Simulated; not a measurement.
# O4Bi4Ti4, PBE +U: a self-consistent calculation at fixed positions

Program: an electronic-structure code (development build), plane waves with its own PAW datasets. The cell is a known structure type with other elements put in, at an estimated volume. It was generated, and needn't be a real material.

## Input

Lengths are in Å, energies in eV and positions fractional. Keys for the starting density, mixing and convergence are left out.

```yaml
crystal:
  lattice:
    - [5.8808794, 0.0, 0.0]
    - [0.0, 5.95542604, 0.0]
    - [-1.09131092, 0.0, 6.04707073]
  atoms:
    - { symbol: O, position: [0.0636, 0.3244, 0.3476] }
    - { symbol: O, position: [0.9364, 0.8244, 0.1524] }
    - { symbol: O, position: [0.9364, 0.6756, 0.6524] }
    - { symbol: O, position: [0.0636, 0.1756, 0.8476] }
    - { symbol: Bi, position: [0.4402, 0.7546, 0.4782] }
    - { symbol: Bi, position: [0.5598, 0.2546, 0.0218] }
    - { symbol: Bi, position: [0.5598, 0.2454, 0.5218] }
    - { symbol: Bi, position: [0.4402, 0.7454, 0.9782] }
    - { symbol: Ti, position: [0.2911, 0.0472, 0.2151] }
    - { symbol: Ti, position: [0.7089, 0.5472, 0.2849] }
    - { symbol: Ti, position: [0.7089, 0.9528, 0.7849] }
    - { symbol: Ti, position: [0.2911, 0.4528, 0.7151] }
kpoints:
  mp_grid: { grid: [3, 3, 3], shift: [0.5, 0.5, 0.0] }
magnetization:
  spin_polarized: true
scf:
  occupations: { method: fermi_dirac }
hamiltonian:
  pseudopotentials: { kind: paw }
  xc: pbe
  hubbard:
    projectors: all-electron-ortho-atomic
    sites: [{ species: Ti, l: d, u_eff: 2.34 }]
basis:
  ecutwfc: 420
```

## Result

- Free energy: -61830.0581 eV per cell, -5152.5048 eV per atom (its zero depends on the PAW datasets)
- Energy extrapolated to zero smearing: -61829.9209 eV per cell
- Valence electrons: 132
- k-points at the start of the run: 10
- Spin: collinear, with every site's spin moment under 0.01 μB

Electrons near each atom are the smooth valence density's integral over a sphere (radii in Å: O 0.95, Bi 1.40, Ti 1.40). The spheres may overlap, only waves up to 11 Å⁻¹ are summed, and the values aren't ionic charges.

| Atom | Electrons |
|---|---|
| O 1 | 5.42 |
| O 2 | 5.42 |
| O 3 | 5.42 |
| O 4 | 5.42 |
| Bi 5 | 13.47 |
| Bi 6 | 13.47 |
| Bi 7 | 13.47 |
| Bi 8 | 13.47 |
| Ti 9 | 11.25 |
| Ti 10 | 11.25 |
| Ti 11 | 11.25 |
| Ti 12 | 11.25 |

Long-wave Fourier components of the smooth valence density, as its integral over the cell times exp(-iG·r), in electrons:

| h k l | d, Å | Re | Im |
|---|---|---|---|
| 1 0 0 | 5.787 | -35.2 | 0.00 |
| 0 1 1 | 4.243 | 11.6 | 0.00 |
| 0 1 -1 | 4.243 | 11.6 | 0.00 |
| 1 1 0 | 4.150 | -1.99 | 0.00 |
| 1 -1 0 | 4.150 | 1.99 | 0.00 |
| 1 1 -1 | 3.645 | 31.0 | 0.00 |
| 1 -1 -1 | 3.645 | 31.0 | 0.00 |
| 1 1 1 | 3.235 | -21.4 | 0.00 |
| 1 -1 1 | 3.235 | -21.4 | 0.00 |
| 0 0 2 | 3.023 | -1.74 | 0.00 |
| 0 2 0 | 2.978 | -17.9 | 0.00 |
| 1 0 -2 | 2.900 | -23.8 | 0.00 |
| 2 0 0 | 2.894 | 10.3 | 0.00 |
| 0 1 2 | 2.696 | 2.95 | 0.00 |

This state isn't known to be the ground state.
